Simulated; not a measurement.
# Br6Cu4Cs2, PBE: a self-consistent calculation at fixed positions

Program: an electronic-structure code (development build), plane waves with its own PAW datasets. The cell is a known structure type with other elements put in, at an estimated volume. It was generated, and needn't be a real material.

## Input

Lengths are in Å, energies in eV and positions fractional. Keys for the starting density, mixing and convergence are left out.

```yaml
crystal:
  lattice:
    - [4.902734, 6.135769, 0.0]
    - [4.902734, -6.135769, 0.0]
    - [0.0, 0.0, -5.667664]
  atoms:
    - { symbol: Br, position: [0.5975, 0.8369, 0.75] }
    - { symbol: Br, position: [0.4025, 0.1631, 0.25] }
    - { symbol: Br, position: [0.8369, 0.5975, 0.25] }
    - { symbol: Br, position: [0.1631, 0.4025, 0.75] }
    - { symbol: Br, position: [0.1203, 0.8797, 0.75] }
    - { symbol: Br, position: [0.8797, 0.1203, 0.25] }
    - { symbol: Cu, position: [0.851, 0.851, 0.0] }
    - { symbol: Cu, position: [0.149, 0.149, 0.5] }
    - { symbol: Cu, position: [0.149, 0.149, 0.0] }
    - { symbol: Cu, position: [0.851, 0.851, 0.5] }
    - { symbol: Cs, position: [0.6723, 0.3277, 0.75] }
    - { symbol: Cs, position: [0.3277, 0.6723, 0.25] }
kpoints:
  mp_grid: { grid: [3, 3, 3], shift: [0.0, 0.0, 0.0] }
magnetization:
  spin_polarized: false
scf:
  occupations: { method: fermi_dirac }
  lower_state_search: "off"
hamiltonian:
  pseudopotentials: { kind: paw }
  xc: pbe
basis:
  ecutwfc: 420
```

## Result

- Free energy: -54550.7326 eV per cell, -4545.8944 eV per atom (its zero depends on the PAW datasets)
- Energy extrapolated to zero smearing: -54550.7326 eV per cell
- Valence electrons: 136
- k-points at the start of the run: 8
- Spin: not polarised

Electrons near each atom are the smooth valence density's integral over a sphere (radii in Å: Br 1.40, Cu 1.40, Cs 1.40). The spheres may overlap, only waves up to 11 Å⁻¹ are summed, and the values aren't ionic charges.

| Atom | Electrons |
|---|---|
| Br 1 | 6.16 |
| Br 2 | 6.16 |
| Br 3 | 6.16 |
| Br 4 | 6.16 |
| Br 5 | 6.21 |
| Br 6 | 6.21 |
| Cu 7 | 18.52 |
| Cu 8 | 18.52 |
| Cu 9 | 18.52 |
| Cu 10 | 18.52 |
| Cs 11 | 6.70 |
| Cs 12 | 6.70 |

Long-wave Fourier components of the smooth valence density, as its integral over the cell times exp(-iG·r), in electrons:

| h k l | d, Å | Re | Im |
|---|---|---|---|
| 0 1 0 | 7.660 | 41.3 | 0.00 |
| 1 0 0 | 7.660 | 41.3 | 0.00 |
| 1 -1 0 | 6.136 | 65.3 | 0.00 |
| 1 1 0 | 4.903 | -17.5 | 0.00 |
| 0 1 1 | 4.556 | 0.18 | 0.00 |
| 0 1 -1 | 4.556 | -0.18 | 0.00 |
| 1 0 1 | 4.556 | -0.18 | 0.00 |
| 1 0 -1 | 4.556 | 0.18 | 0.00 |
| 1 -1 1 | 4.163 | -0.97 | 0.00 |
| 1 -1 -1 | 4.163 | 0.97 | 0.00 |
| 0 2 0 | 3.830 | -24.4 | 0.00 |
| 2 0 0 | 3.830 | -24.4 | 0.00 |
| 1 -2 0 | 3.775 | 43.3 | 0.00 |
| 2 -1 0 | 3.775 | 43.3 | 0.00 |

This state isn't known to be the ground state.
